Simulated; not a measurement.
# ScMn4Ti8, PBE: a self-consistent calculation at fixed positions

Program: an electronic-structure code (development build), plane waves with its own PAW datasets. The cell is a known structure type with other elements put in, at an estimated volume. It was generated, and needn't be a real material.

## Input

Lengths are in Å, energies in eV and positions fractional. Keys for the starting density, mixing and convergence are left out.

```yaml
crystal:
  lattice:
    - [0.0, 0.0, 5.14988]
    - [4.462063, -4.462063, 2.57494]
    - [4.462063, 4.462063, -2.57494]
  atoms:
    - { symbol: Sc, position: [0.0, 0.0, 0.0] }
    - { symbol: Mn, position: [0.5, 0.0, 0.5] }
    - { symbol: Mn, position: [0.5, 0.5, 0.0] }
    - { symbol: Mn, position: [0.0, 0.0, 0.5] }
    - { symbol: Mn, position: [0.0, 0.5, 0.0] }
    - { symbol: Ti, position: [0.5, 0.781, 0.781] }
    - { symbol: Ti, position: [0.281, 0.219, 0.781] }
    - { symbol: Ti, position: [0.5, 0.219, 0.219] }
    - { symbol: Ti, position: [0.719, 0.781, 0.219] }
    - { symbol: Ti, position: [0.0, 0.3378, 0.3378] }
    - { symbol: Ti, position: [0.3378, 0.6622, 0.3378] }
    - { symbol: Ti, position: [0.0, 0.6622, 0.6622] }
    - { symbol: Ti, position: [0.6622, 0.3378, 0.6622] }
kpoints:
  mp_grid: { grid: [4, 3, 3], shift: [0.0, 0.0, 0.0] }
magnetization:
  spin_polarized: false
scf:
  occupations: { method: fermi_dirac, width: 0.023 }
  lower_state_search: "off"
hamiltonian:
  pseudopotentials: { kind: paw }
  xc: pbe
basis:
  ecutwfc: 420
```

## Result

- Free energy: -37728.8886 eV per cell, -2902.2222 eV per atom (its zero depends on the PAW datasets)
- Energy extrapolated to zero smearing: -37728.8703 eV per cell
- Valence electrons: 167
- k-points at the start of the run: 14
- Spin: not polarised

Electrons near each atom are the smooth valence density's integral over a sphere (radii in Å: Sc 1.40, Mn 1.40, Ti 1.40). The spheres may overlap, only waves up to 11 Å⁻¹ are summed, and the values aren't ionic charges.

| Atom | Electrons |
|---|---|
| Sc 1 | 9.49 |
| Mn 2 | 14.84 |
| Mn 3 | 14.84 |
| Mn 4 | 14.84 |
| Mn 5 | 14.84 |
| Ti 6 | 11.14 |
| Ti 7 | 11.14 |
| Ti 8 | 11.14 |
| Ti 9 | 11.14 |
| Ti 10 | 10.97 |
| Ti 11 | 10.97 |
| Ti 12 | 10.97 |
| Ti 13 | 10.97 |

Long-wave Fourier components of the smooth valence density, as its integral over the cell times exp(-iG·r), in electrons:

| h k l | d, Å | Re | Im |
|---|---|---|---|
| 0 0 1 | 6.310 | -4.51 | 0.00 |
| 0 1 0 | 6.310 | -4.51 | 0.00 |
| 0 1 1 | 4.462 | -30.4 | 0.00 |
| 0 1 -1 | 4.462 | -30.4 | 0.00 |
| 1 0 0 | 4.460 | -5.16 | 0.00 |
| 1 0 -1 | 4.460 | -5.16 | 0.00 |
| 1 1 0 | 4.460 | -5.16 | 0.00 |
| 1 1 -1 | 4.460 | -5.16 | 0.00 |
| 0 0 2 | 3.155 | 7.90 | 0.00 |
| 0 2 0 | 3.155 | 7.90 | 0.00 |
| 1 0 1 | 3.155 | 2.97 | 0.00 |
| 1 0 -2 | 3.155 | 2.97 | 0.00 |
| 1 1 1 | 3.155 | 2.97 | 0.00 |
| 1 1 -2 | 3.155 | 2.97 | 0.00 |

This state isn't known to be the ground state.
